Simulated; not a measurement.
# Ge4S4NiMn3N, r2SCAN: a self-consistent calculation at fixed positions

Program: an electronic-structure code (development build), plane waves with its own PAW datasets. The cell is a stack of two films. It was generated, and needn't be a real material.

## Input

Lengths are in Å, energies in eV and positions fractional. Keys for the starting density, mixing and convergence are left out.

```yaml
crystal:
  lattice:
    - [3.507971, 0.021414, -0.007285]
    - [0.025568, 4.127923, 0.098882]
    - [-0.028354, 0.322343, 14.142082]
  atoms:
    - { symbol: Ge, position: [0.668553, 0.067096, 0.084888] }
    - { symbol: Ge, position: [0.681959, 0.550675, 0.265565] }
    - { symbol: Ge, position: [0.669037, 0.047287, 0.437922] }
    - { symbol: Ge, position: [0.650789, 0.557723, 0.626545] }
    - { symbol: S, position: [0.185415, 0.5655, 0.087983] }
    - { symbol: S, position: [0.195924, 0.089069, 0.262616] }
    - { symbol: S, position: [0.199026, 0.552441, 0.44409] }
    - { symbol: S, position: [0.169653, 0.072188, 0.620806] }
    - { symbol: Ni, position: [0.043148, 0.377502, 0.923784] }
    - { symbol: Mn, position: [0.554091, 0.864214, 0.922627] }
    - { symbol: Mn, position: [0.045143, 0.848416, 0.797675] }
    - { symbol: Mn, position: [0.550976, 0.372775, 0.799174] }
    - { symbol: "N", position: [0.538039, 0.870593, 0.799526] }
kpoints:
  mp_grid: { grid: [5, 5, 2], shift: [0.5, 0.0, 0.0] }
magnetization:
  spin_polarized: false
scf:
  occupations: { method: fermi_dirac, width: 0.0494 }
  lower_state_search: "off"
hamiltonian:
  pseudopotentials: { kind: paw }
  xc: r2scan
basis:
  ecutwfc: 500
```

## Result

- Free energy: -38771.4483 eV per cell, -2982.4191 eV per atom (its zero depends on the PAW datasets)
- Energy extrapolated to zero smearing: -38771.3994 eV per cell
- Valence electrons: 148
- k-points at the start of the run: 26
- Spin: not polarised

Electrons near each atom are the smooth valence density's integral over a sphere (radii in Å: Ge 1.40, S 1.32, Ni 1.38, Mn 1.40, N 1.02). The spheres may overlap, only waves up to 11 Å⁻¹ are summed, and the values aren't ionic charges.

| Atom | Electrons |
|---|---|
| Ge 1 | 12.69 |
| Ge 2 | 12.57 |
| Ge 3 | 12.53 |
| Ge 4 | 12.64 |
| S 5 | 5.25 |
| S 6 | 5.28 |
| S 7 | 5.26 |
| S 8 | 5.24 |
| Ni 9 | 17.58 |
| Mn 10 | 15.12 |
| Mn 11 | 15.76 |
| Mn 12 | 14.77 |
| N 13 | 5.38 |

Long-wave Fourier components of the smooth valence density, as its integral over the cell times exp(-iG·r), in electrons:

| h k l | d, Å | Re | Im |
|---|---|---|---|
| 0 0 1 | 14.130 | 22.1 | 25.0 |
| 0 0 2 | 7.065 | -5.04 | 25.8 |
| 0 0 3 | 4.710 | -11.8 | 6.61 |
| 0 1 0 | 4.124 | -2.36 | 1.21 |
| 0 1 1 | 4.010 | -3.22 | -6.83 |
| 0 1 -1 | 3.910 | 8.22 | 1.23 |
| 0 1 2 | 3.637 | 12.3 | -5.86 |
| 0 0 4 | 3.533 | -7.97 | -3.25 |
| 1 0 0 | 3.508 | -15.6 | 25.1 |
| 0 1 -2 | 3.491 | 12.4 | -11.4 |
| 1 0 -1 | 3.408 | -0.76 | -6.04 |
| 1 0 1 | 3.401 | 12.1 | -2.67 |
| 0 1 3 | 3.177 | -14.6 | -27.6 |
| 1 0 -2 | 3.147 | -1.31 | -5.28 |

This state isn't known to be the ground state.
